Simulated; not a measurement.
# Na6P2Se8, a composed functional: a self-consistent calculation at fixed positions

Program: an electronic-structure code (development build), plane waves with its own PAW datasets. The cell is a slab in vacuum. It was generated, and needn't be a real material.

## Input

Lengths are in Å, energies in eV and positions fractional. Keys for the starting density, mixing and convergence are left out.

```yaml
crystal:
  lattice:
    - [7.238291, 0.0, 0.0]
    - [-0.035023, 7.231419, 0.0]
    - [0.0, 0.0, 23.69751436]
  atoms:
    - { symbol: Na, position: [0.984209, 0.519013, 0.44516413] }
    - { symbol: Na, position: [0.484805, 0.023337, 0.4971036] }
    - { symbol: Na, position: [0.500587, 0.971812, 0.64131259] }
    - { symbol: Na, position: [0.96371, 0.470766, 0.60437595] }
    - { symbol: Na, position: [0.003159, 0.999804, 0.61925312] }
    - { symbol: Na, position: [0.513265, 0.520616, 0.47413079] }
    - { symbol: P, position: [0.016238, 0.955654, 0.47706588] }
    - { symbol: P, position: [0.515559, 0.469232, 0.6194912] }
    - { symbol: Se, position: [0.312033, 0.362711, 0.36179776] }
    - { symbol: Se, position: [0.381572, 0.691755, 0.57631931] }
    - { symbol: Se, position: [0.684855, 0.664769, 0.35868741] }
    - { symbol: Se, position: [0.672272, 0.302574, 0.5722824] }
    - { symbol: Se, position: [0.834145, 0.165883, 0.42684197] }
    - { symbol: Se, position: [0.830232, 0.802793, 0.5134536] }
    - { symbol: Se, position: [0.197373, 0.857788, 0.41396407] }
    - { symbol: Se, position: [0.15212, 0.168374, 0.51336035] }
kpoints:
  mp_grid: { grid: [3, 3, 1], shift: [0.5, 0.0, 0.0] }
magnetization:
  spin_polarized: false
scf:
  occupations: { method: fermi_dirac }
  lower_state_search: "off"
hamiltonian:
  pseudopotentials: { kind: paw }
  xc: { exchange: r2scan, correlation: pbesol }
efield:
  axis: 3
  dipole_correction: true
basis:
  ecutwfc: 500
```

## Result

- Free energy: -54340.1782 eV per cell, -3396.2611 eV per atom (its zero depends on the PAW datasets)
- Energy extrapolated to zero smearing: -54339.9699 eV per cell
- Valence electrons: 192
- k-points at the start of the run: 5
- Spin: not polarised

Electrons near each atom are the smooth valence density's integral over a sphere (radii in Å: Na 1.40, P 1.39, Se 1.40). The spheres may overlap, only waves up to 11 Å⁻¹ are summed, and the values aren't ionic charges.

| Atom | Electrons |
|---|---|
| Na 1 | 8.25 |
| Na 2 | 8.29 |
| Na 3 | 8.19 |
| Na 4 | 8.23 |
| Na 5 | 8.16 |
| Na 6 | 8.19 |
| P 7 | 5.90 |
| P 8 | 5.04 |
| Se 9 | 14.55 |
| Se 10 | 15.25 |
| Se 11 | 14.57 |
| Se 12 | 15.42 |
| Se 13 | 14.98 |
| Se 14 | 15.48 |
| Se 15 | 15.14 |
| Se 16 | 15.39 |

Long-wave Fourier components of the smooth valence density, as its integral over the cell times exp(-iG·r), in electrons:

| h k l | d, Å | Re | Im |
|---|---|---|---|
| 0 0 1 | 23.698 | -162 | -6.49 |
| 0 0 2 | 11.849 | 89.8 | 6.25 |
| 0 0 3 | 7.899 | -15.4 | 1.05 |
| 1 0 0 | 7.238 | -1.93 | 5.08 |
| 0 1 0 | 7.231 | 1.16 | 2.18 |
| 1 0 1 | 6.923 | -6.20 | -9.20 |
| 1 0 -1 | 6.923 | 0.97 | -0.44 |
| 0 1 1 | 6.917 | -2.41 | 7.95 |
| 0 1 -1 | 6.917 | -6.78 | -9.79 |
| 1 0 2 | 6.177 | 17.7 | 14.3 |
| 1 0 -2 | 6.177 | 5.90 | -5.77 |
| 0 1 2 | 6.173 | 9.35 | -8.96 |
| 0 1 -2 | 6.173 | 15.1 | 5.42 |
| 0 0 4 | 5.924 | -26.8 | -8.82 |

This state isn't known to be the ground state.
